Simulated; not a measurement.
# Sn2MnNa6, a composed functional: a self-consistent calculation at fixed positions

Program: an electronic-structure code (development build), plane waves with its own PAW datasets. The cell is a known structure type with other elements put in, then strained and with its atoms displaced. It was generated, and needn't be a real material.

## Input

Lengths are in Å, energies in eV and positions fractional. Keys for the starting density, mixing and convergence are left out.

```yaml
crystal:
  lattice:
    - [-0.030653, 5.276203, 0.011099]
    - [4.878896, -2.66632, -0.001057]
    - [1.25418, -0.026029, -9.00468]
  atoms:
    - { symbol: Sn, position: [0.142933, 0.205607, 0.746754] }
    - { symbol: Sn, position: [0.824175, 0.665835, 0.250819] }
    - { symbol: Mn, position: [0.94165, 0.978749, 0.973395] }
    - { symbol: Na, position: [0.471258, 0.947468, 0.7128] }
    - { symbol: Na, position: [0.54436, 0.085853, 0.277209] }
    - { symbol: Na, position: [0.334543, 0.60273, 0.076188] }
    - { symbol: Na, position: [0.70199, 0.396895, 0.944882] }
    - { symbol: Na, position: [0.086821, 0.367972, 0.420319] }
    - { symbol: Na, position: [0.813263, 0.599865, 0.61276] }
kpoints:
  mp_grid: { grid: [4, 4, 2], shift: [0.5, 0.5, 0.0] }
magnetization:
  spin_polarized: false
scf:
  occupations: { method: fermi_dirac }
  lower_state_search: "off"
hamiltonian:
  pseudopotentials: { kind: paw }
  xc: { exchange: { slater: 0.65, rpw86: 0.35 }, correlation: lda }
basis:
  ecutwfc: 420
```

## Result

- Free energy: -24695.4314 eV per cell, -2743.9368 eV per atom (its zero depends on the PAW datasets)
- Energy extrapolated to zero smearing: -24695.2532 eV per cell
- Valence electrons: 97
- k-points at the start of the run: 16
- Spin: not polarised

Electrons near each atom are the smooth valence density's integral over a sphere (radii in Å: Sn 1.40, Mn 1.40, Na 1.40). The spheres may overlap, only waves up to 11 Å⁻¹ are summed, and the values aren't ionic charges.

| Atom | Electrons |
|---|---|
| Sn 1 | 12.54 |
| Sn 2 | 12.35 |
| Mn 3 | 14.41 |
| Na 4 | 8.34 |
| Na 5 | 8.33 |
| Na 6 | 8.35 |
| Na 7 | 8.35 |
| Na 8 | 8.33 |
| Na 9 | 8.28 |

Long-wave Fourier components of the smooth valence density, as its integral over the cell times exp(-iG·r), in electrons:

| h k l | d, Å | Re | Im |
|---|---|---|---|
| 0 0 1 | 9.006 | 12.1 | 2.68 |
| 0 1 0 | 4.817 | 0.27 | -2.05 |
| 1 -1 0 | 4.649 | 10.4 | -2.46 |
| 1 0 0 | 4.606 | 12.1 | 10.3 |
| 0 1 1 | 4.513 | 19.0 | 13.6 |
| 0 0 2 | 4.503 | -8.18 | 0.55 |
| 1 -1 -1 | 4.254 | 13.6 | -5.34 |
| 1 0 1 | 4.208 | 9.22 | 7.08 |
| 0 1 -1 | 4.025 | -3.10 | -6.65 |
| 1 -1 1 | 4.018 | 9.07 | 9.03 |
| 1 0 -1 | 4.002 | -7.23 | 0.17 |
| 0 1 2 | 3.541 | 5.94 | 5.96 |
| 1 -1 -2 | 3.353 | 8.89 | 8.29 |
| 1 0 2 | 3.324 | 9.83 | 10.7 |

This state isn't known to be the ground state.
